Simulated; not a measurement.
# Tm4Ge8, PBE: a self-consistent calculation at fixed positions

Program: an electronic-structure code (development build), plane waves with its own PAW datasets. The cell is strained, with displaced atoms. It was generated, and needn't be a real material.

## Input

Lengths are in Å, energies in eV and positions fractional. Keys for the starting density, mixing and convergence are left out.

```yaml
crystal:
  lattice:
    - [4.119859, -0.114055, -0.032176]
    - [2.2842, -8.002199, -0.062769]
    - [0.062152, -0.045857, -7.501407]
  atoms:
    - { symbol: Tm, position: [0.077545, 0.788322, 0.37005] }
    - { symbol: Tm, position: [0.122876, 0.766663, 0.895548] }
    - { symbol: Tm, position: [0.883096, 0.201805, 0.131554] }
    - { symbol: Tm, position: [0.904116, 0.231361, 0.608285] }
    - { symbol: Ge, position: [0.777095, 0.488523, 0.387765] }
    - { symbol: Ge, position: [0.704443, 0.510698, 0.886107] }
    - { symbol: Ge, position: [0.264352, 0.497039, 0.097223] }
    - { symbol: Ge, position: [0.268661, 0.507973, 0.617577] }
    - { symbol: Ge, position: [0.480305, 0.08408, 0.380424] }
    - { symbol: Ge, position: [0.472588, 0.100209, 0.865386] }
    - { symbol: Ge, position: [0.510207, 0.877322, 0.108231] }
    - { symbol: Ge, position: [0.463147, 0.91966, 0.613586] }
kpoints:
  mp_grid: { grid: [5, 3, 3], shift: [0.5, 0.5, 0.5] }
magnetization:
  spin_polarized: false
scf:
  occupations: { method: fermi_dirac }
  lower_state_search: "off"
hamiltonian:
  pseudopotentials: { kind: paw }
  xc: pbe
basis:
  ecutwfc: 420
```

## Result

- Free energy: -86008.8024 eV per cell, -7167.4002 eV per atom (its zero depends on the PAW datasets)
- Energy extrapolated to zero smearing: -86008.0996 eV per cell
- Valence electrons: 204
- k-points at the start of the run: 23
- Spin: not polarised

Electrons near each atom are the smooth valence density's integral over a sphere (radii in Å: Tm 1.40, Ge 1.40). The spheres may overlap, only waves up to 11 Å⁻¹ are summed, and the values aren't ionic charges.

| Atom | Electrons |
|---|---|
| Tm 1 | 20.96 |
| Tm 2 | 21.13 |
| Tm 3 | 20.90 |
| Tm 4 | 21.03 |
| Ge 5 | 12.97 |
| Ge 6 | 13.02 |
| Ge 7 | 13.01 |
| Ge 8 | 12.94 |
| Ge 9 | 13.24 |
| Ge 10 | 13.05 |
| Ge 11 | 13.11 |
| Ge 12 | 13.23 |

Long-wave Fourier components of the smooth valence density, as the integral over the cell of the density times exp(-iG·r), in electrons:

| h k l | d, Å | Re | Im |
|---|---|---|---|
| 0 1 0 | 7.936 | 6.71 | 1.90 |
| 0 0 1 | 7.500 | 0.52 | -2.20 |
| 0 1 1 | 5.482 | -1.27 | 2.81 |
| 0 1 -1 | 5.420 | -4.21 | 12.3 |
| 1 1 0 | 4.038 | 20.7 | -3.01 |
| 0 2 0 | 3.968 | -7.14 | -2.69 |
| 1 0 0 | 3.930 | 9.78 | -4.35 |
| 0 0 2 | 3.750 | 16.9 | 0.54 |
| 1 1 1 | 3.583 | 9.33 | 3.73 |
| 1 1 -1 | 3.529 | 3.18 | 6.94 |
| 0 2 1 | 3.524 | -0.49 | -1.59 |
| 1 0 1 | 3.499 | 1.27 | -10.9 |
| 0 2 -1 | 3.491 | -8.14 | -9.94 |
| 1 0 -1 | 3.464 | -13.5 | 5.29 |

This state isn't known to be the ground state. Spin polarisation was switched off, and a magnetic state may lie much lower.
